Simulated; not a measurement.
# LaIn3, a composed functional: a self-consistent calculation at fixed positions

Program: an electronic-structure code (development build), plane waves with its own PAW datasets. The cell is a known structure type with other elements put in, at an estimated volume. It was generated, and needn't be a real material.

## Input

Lengths are in Å, energies in eV and positions fractional. Keys for the starting density, mixing and convergence are left out.

```yaml
crystal:
  lattice:
    - [4.79065, 0.0, 0.0]
    - [0.0, 4.79065, 0.0]
    - [0.0, 0.0, 4.79065]
  atoms:
    - { symbol: La, position: [0.0, 0.0, 0.0] }
    - { symbol: In, position: [0.0, 0.5, 0.5] }
    - { symbol: In, position: [0.5, 0.0, 0.5] }
    - { symbol: In, position: [0.5, 0.5, 0.0] }
kpoints:
  mp_grid: { grid: [4, 4, 4], shift: [0.0, 0.0, 0.0] }
magnetization:
  spin_polarized: false
scf:
  occupations: { method: fermi_dirac, width: 0.0607 }
  lower_state_search: "off"
hamiltonian:
  pseudopotentials: { kind: paw }
  xc: { exchange: { pbe: 0.41, rpbe: 0.59 }, correlation: pbe }
basis:
  ecutwfc: 420
```

## Result

- Free energy: -23066.1852 eV per cell, -5766.5463 eV per atom (its zero depends on the PAW datasets)
- Energy extrapolated to zero smearing: -23066.1680 eV per cell
- Valence electrons: 50
- k-points at the start of the run: 10
- Spin: not polarised

Electrons near each atom are the smooth valence density's integral over a sphere (radii in Å: La 1.40, In 1.40). The spheres may overlap, only waves up to 11 Å⁻¹ are summed, and the values aren't ionic charges.

| Atom | Electrons |
|---|---|
| La 1 | 8.24 |
| In 2 | 11.42 |
| In 3 | 11.42 |
| In 4 | 11.42 |

Long-wave Fourier components of the smooth valence density, as its integral over the cell times exp(-iG·r), in electrons:

| h k l | d, Å | Re | Im |
|---|---|---|---|
| 0 0 1 | 4.791 | -3.13 | 0.00 |
| 0 1 0 | 4.791 | -3.13 | 0.00 |
| 1 0 0 | 4.791 | -3.13 | 0.00 |
| 0 1 1 | 3.388 | -3.60 | 0.00 |
| 0 1 -1 | 3.388 | -3.60 | 0.00 |
| 1 0 1 | 3.388 | -3.60 | 0.00 |
| 1 0 -1 | 3.388 | -3.60 | 0.00 |
| 1 1 0 | 3.388 | -3.60 | 0.00 |
| 1 -1 0 | 3.388 | -3.60 | 0.00 |
| 1 1 1 | 2.766 | 24.3 | 0.00 |
| 1 1 -1 | 2.766 | 24.3 | 0.00 |
| 1 -1 1 | 2.766 | 24.3 | 0.00 |
| 1 -1 -1 | 2.766 | 24.3 | 0.00 |
| 0 0 2 | 2.395 | 20.4 | 0.00 |

This state isn't known to be the ground state.
